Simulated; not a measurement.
# Ga4ErSn2, r2SCAN: a self-consistent calculation at fixed positions

Program: an electronic-structure code (development build), plane waves with its own PAW datasets. The cell is a known structure type with other elements put in, at an estimated volume. It was generated, and needn't be a real material.

## Input

Lengths are in Å, energies in eV and positions fractional. Keys for the starting density, mixing and convergence are left out.

```yaml
crystal:
  lattice:
    - [0.0, 0.0, 5.604589]
    - [3.523603, -3.523603, 2.802294]
    - [3.523603, 3.523603, -2.802294]
  atoms:
    - { symbol: Ga, position: [0.302, 0.0, 0.604] }
    - { symbol: Ga, position: [0.302, 0.396, 0.0] }
    - { symbol: Ga, position: [0.698, 0.0, 0.396] }
    - { symbol: Ga, position: [0.698, 0.604, 0.0] }
    - { symbol: Er, position: [0.0, 0.0, 0.0] }
    - { symbol: Sn, position: [0.75, 0.5, 0.5] }
    - { symbol: Sn, position: [0.25, 0.5, 0.5] }
kpoints:
  mp_grid: { grid: [4, 4, 4], shift: [0.0, 0.0, 0.0] }
magnetization:
  spin_polarized: false
scf:
  occupations: { method: fermi_dirac, width: 0.0204 }
  lower_state_search: standard
hamiltonian:
  pseudopotentials: { kind: paw }
  xc: r2scan
basis:
  ecutwfc: 500
```

## Result

- Free energy: -39334.1367 eV per cell, -5619.1624 eV per atom (its zero depends on the PAW datasets)
- Energy extrapolated to zero smearing: -39334.1155 eV per cell
- Valence electrons: 102
- k-points at the start of the run: 36 (the crystal's symmetry wasn't imposed)
- Spin: not polarised

Electrons near each atom are the smooth valence density's integral over a sphere (radii in Å: Ga 1.40, Er 1.40, Sn 1.40). The spheres may overlap, only waves up to 11 Å⁻¹ are summed, and the values aren't ionic charges.

| Atom | Electrons |
|---|---|
| Ga 1 | 12.03 |
| Ga 2 | 12.03 |
| Ga 3 | 12.03 |
| Ga 4 | 12.03 |
| Er 5 | 19.96 |
| Sn 6 | 12.35 |
| Sn 7 | 12.35 |

Long-wave Fourier components of the smooth valence density, as its integral over the cell times exp(-iG·r), in electrons:

| h k l | d, Å | Re | Im |
|---|---|---|---|
| 0 0 1 | 4.983 | 0.71 | 0.00 |
| 0 1 0 | 4.983 | 0.71 | 0.00 |
| 1 0 0 | 4.386 | 3.79 | 0.00 |
| 1 0 -1 | 4.386 | 3.79 | 0.00 |
| 1 1 0 | 4.386 | 3.79 | 0.00 |
| 1 1 -1 | 4.386 | 3.79 | 0.00 |
| 0 1 -1 | 3.524 | 3.02 | 0.00 |
| 0 1 1 | 3.524 | 3.01 | 0.00 |
| 2 1 -1 | 2.802 | 33.7 | 0.00 |
| 1 0 1 | 2.747 | 22.4 | 0.00 |
| 1 -1 0 | 2.747 | 22.4 | 0.00 |
| 1 1 1 | 2.747 | 22.4 | 0.00 |
| 1 -1 -1 | 2.747 | 22.4 | 0.00 |
| 1 0 -2 | 2.747 | 22.4 | 0.00 |

This state isn't known to be the ground state.
